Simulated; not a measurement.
# SrSn2Ag2, a composed functional: a self-consistent calculation at fixed positions

Program: an electronic-structure code (development build), plane waves with its own PAW datasets. The cell is strained, with displaced atoms. It was generated, and needn't be a real material.

## Input

Lengths are in Å, energies in eV and positions fractional. Keys for the starting density, mixing and convergence are left out.

```yaml
crystal:
  lattice:
    - [0.030962, 4.701033, 0.01878]
    - [4.738253, 0.030962, 0.027418]
    - [2.350174, 2.342412, -5.916231]
  atoms:
    - { symbol: Sr, position: [0.012751, 0.015312, 0.013392] }
    - { symbol: Sn, position: [0.346894, 0.341309, 0.285306] }
    - { symbol: Sn, position: [0.620809, 0.638388, 0.728848] }
    - { symbol: Ag, position: [0.783277, 0.264178, 0.525725] }
    - { symbol: Ag, position: [0.273159, 0.729382, 0.508688] }
kpoints:
  mp_grid: { grid: [4, 4, 3], shift: [0.0, 0.5, 0.5] }
magnetization:
  spin_polarized: false
scf:
  occupations: { method: fermi_dirac }
  lower_state_search: "off"
hamiltonian:
  pseudopotentials: { kind: paw }
  xc: { exchange: r2scan, correlation: pbesol }
basis:
  ecutwfc: 500
```

## Result

- Free energy: -30883.4313 eV per cell, -6176.6863 eV per atom (its zero depends on the PAW datasets)
- Energy extrapolated to zero smearing: -30883.4021 eV per cell
- Valence electrons: 76
- k-points at the start of the run: 24
- Spin: not polarised

Electrons near each atom are the smooth valence density's integral over a sphere (radii in Å: Sr 1.40, Sn 1.40, Ag 1.40). The spheres may overlap, only waves up to 11 Å⁻¹ are summed, and the values aren't ionic charges.

| Atom | Electrons |
|---|---|
| Sr 1 | 7.95 |
| Sn 2 | 12.33 |
| Sn 3 | 12.37 |
| Ag 4 | 18.24 |
| Ag 5 | 18.23 |

Long-wave Fourier components of the smooth valence density, as its integral over the cell times exp(-iG·r), in electrons:

| h k l | d, Å | Re | Im |
|---|---|---|---|
| 0 0 1 | 5.939 | -30.2 | 3.19 |
| 0 1 0 | 4.418 | -9.54 | -1.52 |
| 0 1 1 | 4.383 | -3.15 | -1.89 |
| 1 0 0 | 4.383 | -6.29 | -2.09 |
| 1 0 1 | 4.359 | -9.46 | -1.06 |
| 1 1 1 | 3.359 | -3.16 | 7.86 |
| 1 -1 0 | 3.315 | -3.77 | 6.06 |
| 0 1 -1 | 3.055 | 20.8 | 1.72 |
| 1 0 -1 | 3.040 | 19.2 | 2.04 |
| 0 1 2 | 3.021 | 12.8 | -0.48 |
| 1 0 2 | 3.017 | 22.0 | -2.30 |
| 0 0 2 | 2.969 | 13.6 | -4.75 |
| 1 1 0 | 2.941 | 25.3 | -5.26 |
| 1 1 2 | 2.907 | 24.3 | -10.4 |

This state isn't known to be the ground state.
